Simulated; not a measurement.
# Co2CrGa, r2SCAN: a self-consistent calculation at fixed positions

Program: an electronic-structure code (development build), plane waves with its own PAW datasets. The cell is disordered. It was generated, and needn't be a real material.

## Input

Lengths are in Å, energies in eV and positions fractional. Keys for the starting density, mixing and convergence are left out.

```yaml
crystal:
  lattice:
    - [3.820685, 0.357876, -0.048583]
    - [-0.042929, 3.99466, -0.002313]
    - [-0.429773, -0.437788, 3.384475]
  atoms:
    - { symbol: Co, position: [0.235445, 0.191544, 0.826698] }
    - { symbol: Co, position: [0.758906, 0.839642, 0.849063] }
    - { symbol: Cr, position: [0.316216, 0.75454, 0.270481] }
    - { symbol: Ga, position: [0.851496, 0.394094, 0.305692] }
kpoints:
  mp_grid: { grid: [5, 5, 5], shift: [0.0, 0.5, 0.0] }
magnetization:
  spin_polarized: false
scf:
  occupations: { method: fermi_dirac }
  lower_state_search: "off"
hamiltonian:
  pseudopotentials: { kind: paw }
  xc: r2scan
basis:
  ecutwfc: 500
```

## Result

- Free energy: -17433.3056 eV per cell, -4358.3264 eV per atom (its zero depends on the PAW datasets)
- Energy extrapolated to zero smearing: -17433.1964 eV per cell
- Valence electrons: 61
- k-points at the start of the run: 63
- Spin: not polarised

Electrons near each atom are the smooth valence density's integral over a sphere (radii in Å: Co 1.39, Cr 1.40, Ga 1.40). The spheres may overlap, only waves up to 11 Å⁻¹ are summed, and the values aren't ionic charges.

| Atom | Electrons |
|---|---|
| Co 1 | 16.92 |
| Co 2 | 16.98 |
| Cr 3 | 13.66 |
| Ga 4 | 12.54 |

Long-wave Fourier components of the smooth valence density, as the integral over the cell of the density times exp(-iG·r), in electrons:

| h k l | d, Å | Re | Im |
|---|---|---|---|
| 0 1 0 | 3.954 | 4.82 | 3.30 |
| 1 0 0 | 3.787 | 3.79 | -1.59 |
| 0 0 1 | 3.378 | 9.40 | 3.59 |
| 1 1 0 | 2.828 | -12.6 | -11.0 |
| 0 1 -1 | 2.730 | 2.68 | -13.7 |
| 1 0 -1 | 2.717 | 0.16 | -0.12 |
| 1 -1 0 | 2.650 | 5.57 | 3.49 |
| 0 1 1 | 2.433 | 12.3 | 15.5 |
| 1 1 -1 | 2.401 | 0.83 | 27.9 |
| 1 0 1 | 2.362 | -0.73 | 0.14 |
| 1 -1 -1 | 2.106 | 13.4 | -26.5 |
| 1 -1 1 | 2.065 | 11.8 | 29.8 |
| 1 1 1 | 1.993 | -19.3 | -15.8 |
| 0 2 0 | 1.977 | -15.9 | 9.18 |

This state isn't known to be the ground state. Spin polarisation was switched off, and a magnetic state may lie much lower.
